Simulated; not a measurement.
# Ba2Zr2F12, a composed functional: a self-consistent calculation at fixed positions

Program: an electronic-structure code (development build), plane waves with its own PAW datasets. The cell matches entry 1545777 of the Crystallography Open Database, at 1.044 times its volume per atom.

## Input

Lengths are in Å, energies in eV and positions fractional. Keys for the starting density, mixing and convergence are left out.

```yaml
crystal:
  lattice:
    - [3.895601, 5.759971, 0.0]
    - [3.895601, -5.759971, 0.0]
    - [0.0, 0.0, -5.590068]
  atoms:
    - { symbol: Ba, position: [0.25, 0.75, 0.5584] }
    - { symbol: Ba, position: [0.75, 0.25, 0.4416] }
    - { symbol: Zr, position: [0.25, 0.25, 0.0] }
    - { symbol: Zr, position: [0.75, 0.75, 0.0] }
    - { symbol: F, position: [0.43, 0.57, 0.847] }
    - { symbol: F, position: [0.07, 0.93, 0.847] }
    - { symbol: F, position: [0.57, 0.43, 0.153] }
    - { symbol: F, position: [0.93, 0.07, 0.153] }
    - { symbol: F, position: [0.677, 0.927, 0.753] }
    - { symbol: F, position: [0.823, 0.573, 0.753] }
    - { symbol: F, position: [0.927, 0.677, 0.247] }
    - { symbol: F, position: [0.573, 0.823, 0.247] }
    - { symbol: F, position: [0.323, 0.073, 0.247] }
    - { symbol: F, position: [0.177, 0.427, 0.247] }
    - { symbol: F, position: [0.073, 0.323, 0.753] }
    - { symbol: F, position: [0.427, 0.177, 0.753] }
kpoints:
  mp_grid: { grid: [3, 3, 3], shift: [0.5, 0.5, 0.5] }
magnetization:
  spin_polarized: false
scf:
  occupations: { method: fermi_dirac }
  lower_state_search: "off"
hamiltonian:
  pseudopotentials: { kind: paw }
  xc: { exchange: r2scan, correlation: pbesol }
basis:
  ecutwfc: 500
```

## Result

- Free energy: -30120.7311 eV per cell, -1882.5457 eV per atom (its zero depends on the PAW datasets)
- Energy extrapolated to zero smearing: -30120.7311 eV per cell
- Valence electrons: 128
- k-points at the start of the run: 8
- Spin: not polarised

Electrons near each atom are the smooth valence density's integral over a sphere (radii in Å: Ba 1.40, Zr 1.40, F 0.96). The spheres may overlap, only waves up to 11 Å⁻¹ are summed, and the values aren't ionic charges.

| Atom | Electrons |
|---|---|
| Ba 1 | 7.30 |
| Ba 2 | 7.30 |
| Zr 3 | 10.07 |
| Zr 4 | 10.07 |
| F 5 | 6.79 |
| F 6 | 6.79 |
| F 7 | 6.79 |
| F 8 | 6.79 |
| F 9 | 6.78 |
| F 10 | 6.78 |
| F 11 | 6.78 |
| F 12 | 6.78 |
| F 13 | 6.78 |
| F 14 | 6.78 |
| F 15 | 6.78 |
| F 16 | 6.78 |

Long-wave Fourier components of the smooth valence density, as its integral over the cell times exp(-iG·r), in electrons:

| h k l | d, Å | Re | Im |
|---|---|---|---|
| 1 -1 0 | 5.760 | 21.4 | 0.00 |
| 0 0 1 | 5.590 | 21.5 | 0.00 |
| 0 1 1 | 4.225 | -1.24 | 0.00 |
| 0 1 -1 | 4.225 | 1.24 | 0.00 |
| 1 0 1 | 4.225 | 1.24 | 0.00 |
| 1 0 -1 | 4.225 | -1.24 | 0.00 |
| 1 -1 1 | 4.011 | 33.5 | 0.00 |
| 1 -1 -1 | 4.011 | 33.5 | 0.00 |
| 1 1 0 | 3.896 | -19.0 | 0.00 |
| 2 0 0 | 3.227 | -5.52 | 0.00 |
| 0 2 0 | 3.227 | -5.52 | 0.00 |
| 1 1 1 | 3.196 | -7.04 | 0.00 |
| 1 1 -1 | 3.196 | -7.04 | 0.00 |
| 1 -2 1 | 2.932 | 5.05 | 0.00 |

This state isn't known to be the ground state.
